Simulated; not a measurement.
# Ge2O10Na2Bi2, PBE: a self-consistent calculation at fixed positions

Program: an electronic-structure code (development build), plane waves with its own PAW datasets. The cell is a known structure type with other elements put in, at an estimated volume. It was generated, and needn't be a real material.

## Input

Lengths are in Å, energies in eV and positions fractional. Keys for the starting density, mixing and convergence are left out.

```yaml
crystal:
  lattice:
    - [3.384404, 4.474594, 0.0]
    - [3.384404, -4.474594, 0.0]
    - [3.030669, 0.0, -6.607375]
  atoms:
    - { symbol: Ge, position: [0.3138, 0.6862, 0.75] }
    - { symbol: Ge, position: [0.6862, 0.3138, 0.25] }
    - { symbol: O, position: [0.6297, 0.7581, 0.5891] }
    - { symbol: O, position: [0.2419, 0.3703, 0.9109] }
    - { symbol: O, position: [0.3703, 0.2419, 0.4109] }
    - { symbol: O, position: [0.7581, 0.6297, 0.0891] }
    - { symbol: Na, position: [0.3337, 0.6663, 0.25] }
    - { symbol: Na, position: [0.6663, 0.3337, 0.75] }
    - { symbol: Bi, position: [0.0, 0.0, 0.0] }
    - { symbol: Bi, position: [0.0, 0.0, 0.5] }
    - { symbol: O, position: [0.3107, 0.9075, 0.8845] }
    - { symbol: O, position: [0.0925, 0.6893, 0.6155] }
    - { symbol: O, position: [0.6893, 0.0925, 0.1155] }
    - { symbol: O, position: [0.9075, 0.3107, 0.3845] }
    - { symbol: O, position: [0.0772, 0.9228, 0.25] }
    - { symbol: O, position: [0.9228, 0.0772, 0.75] }
kpoints:
  mp_grid: { grid: [4, 4, 3], shift: [0.5, 0.5, 0.0] }
magnetization:
  spin_polarized: false
scf:
  occupations: { method: fermi_dirac, width: 0.0671 }
  lower_state_search: "off"
hamiltonian:
  pseudopotentials: { kind: paw }
  xc: pbe
basis:
  ecutwfc: 420
```

## Result

- Free energy: -42024.1351 eV per cell, -2626.5084 eV per atom (its zero depends on the PAW datasets)
- Energy extrapolated to zero smearing: -42024.1351 eV per cell
- Valence electrons: 136
- k-points at the start of the run: 16
- Spin: not polarised

Electrons near each atom are the smooth valence density's integral over a sphere (radii in Å: Ge 1.40, O 0.95, Na 1.40, Bi 1.40). The spheres may overlap, only waves up to 11 Å⁻¹ are summed, and the values aren't ionic charges.

| Atom | Electrons |
|---|---|
| Ge 1 | 15.03 |
| Ge 2 | 15.03 |
| O 3 | 5.85 |
| O 4 | 5.85 |
| O 5 | 5.85 |
| O 6 | 5.85 |
| Na 7 | 8.37 |
| Na 8 | 8.37 |
| Bi 9 | 13.82 |
| Bi 10 | 13.82 |
| O 11 | 5.81 |
| O 12 | 5.81 |
| O 13 | 5.81 |
| O 14 | 5.81 |
| O 15 | 5.85 |
| O 16 | 5.85 |

Long-wave Fourier components of the smooth valence density, as its integral over the cell times exp(-iG·r), in electrons:

| h k l | d, Å | Re | Im |
|---|---|---|---|
| 0 1 0 | 5.070 | 13.5 | 0.00 |
| 1 0 0 | 5.070 | 13.5 | 0.00 |
| 0 1 1 | 4.921 | -12.0 | 0.00 |
| 1 0 1 | 4.921 | 12.0 | 0.00 |
| 1 -1 0 | 4.475 | 1.31 | 0.00 |
| 1 -1 1 | 3.705 | -11.0 | 0.00 |
| 1 -1 -1 | 3.705 | 11.0 | 0.00 |
| 0 1 -1 | 3.485 | 15.7 | 0.00 |
| 1 0 -1 | 3.485 | -15.7 | 0.00 |
| 1 0 2 | 3.343 | 39.8 | 0.00 |
| 0 1 2 | 3.343 | 39.8 | 0.00 |
| 0 0 2 | 3.304 | -15.8 | 0.00 |
| 1 1 0 | 3.076 | 47.3 | 0.00 |
| 1 1 2 | 2.946 | -24.4 | 0.00 |

This state isn't known to be the ground state.
